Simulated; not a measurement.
# Mo2Si2Sb, a composed functional: a self-consistent calculation at fixed positions

Program: an electronic-structure code (development build), plane waves with its own PAW datasets. The cell is a known structure type with other elements put in, at an estimated volume. It was generated, and needn't be a real material.

## Input

Lengths are in Å, energies in eV and positions fractional. Keys for the starting density, mixing and convergence are left out.

```yaml
crystal:
  lattice:
    - [0.0, 4.057291, 0.0]
    - [4.057291, 0.0, 0.0]
    - [2.028645, 2.028645, -4.967707]
  atoms:
    - { symbol: Mo, position: [0.75, 0.25, 0.5] }
    - { symbol: Mo, position: [0.25, 0.75, 0.5] }
    - { symbol: Si, position: [0.375, 0.375, 0.25] }
    - { symbol: Si, position: [0.625, 0.625, 0.75] }
    - { symbol: Sb, position: [0.0, 0.0, 0.0] }
kpoints:
  mp_grid: { grid: [5, 5, 4], shift: [0.0, 0.0, 0.0] }
magnetization:
  spin_polarized: false
scf:
  occupations: { method: fermi_dirac }
  lower_state_search: "off"
hamiltonian:
  pseudopotentials: { kind: paw }
  xc: { exchange: r2scan, correlation: pbesol }
basis:
  ecutwfc: 500
```

## Result

- Free energy: -17737.8267 eV per cell, -3547.5653 eV per atom (its zero depends on the PAW datasets)
- Energy extrapolated to zero smearing: -17737.7705 eV per cell
- Valence electrons: 51
- k-points at the start of the run: 33
- Spin: not polarised

Electrons near each atom are the smooth valence density's integral over a sphere (radii in Å: Mo 1.40, Si 1.40, Sb 1.40). The spheres may overlap, only waves up to 11 Å⁻¹ are summed, and the values aren't ionic charges.

| Atom | Electrons |
|---|---|
| Mo 1 | 13.12 |
| Mo 2 | 13.12 |
| Si 3 | 4.18 |
| Si 4 | 4.18 |
| Sb 5 | 12.98 |

Long-wave Fourier components of the smooth valence density, as its integral over the cell times exp(-iG·r), in electrons:

| h k l | d, Å | Re | Im |
|---|---|---|---|
| 0 0 1 | 4.968 | -10.3 | 0.00 |
| 0 1 0 | 3.756 | 7.76 | 0.00 |
| 0 1 1 | 3.756 | 7.76 | 0.00 |
| 1 0 0 | 3.756 | 7.76 | 0.00 |
| 1 0 1 | 3.756 | 7.76 | 0.00 |
| 1 1 1 | 2.869 | -4.26 | 0.00 |
| 1 -1 0 | 2.869 | -4.26 | 0.00 |
| 0 1 2 | 2.566 | 8.73 | 0.00 |
| 0 1 -1 | 2.566 | 8.73 | 0.00 |
| 1 0 2 | 2.566 | 8.73 | 0.00 |
| 1 0 -1 | 2.566 | 8.73 | 0.00 |
| 1 1 0 | 2.484 | 19.7 | 0.00 |
| 1 1 2 | 2.484 | 19.7 | 0.00 |
| 1 -1 1 | 2.484 | 19.7 | 0.00 |

This state isn't known to be the ground state.
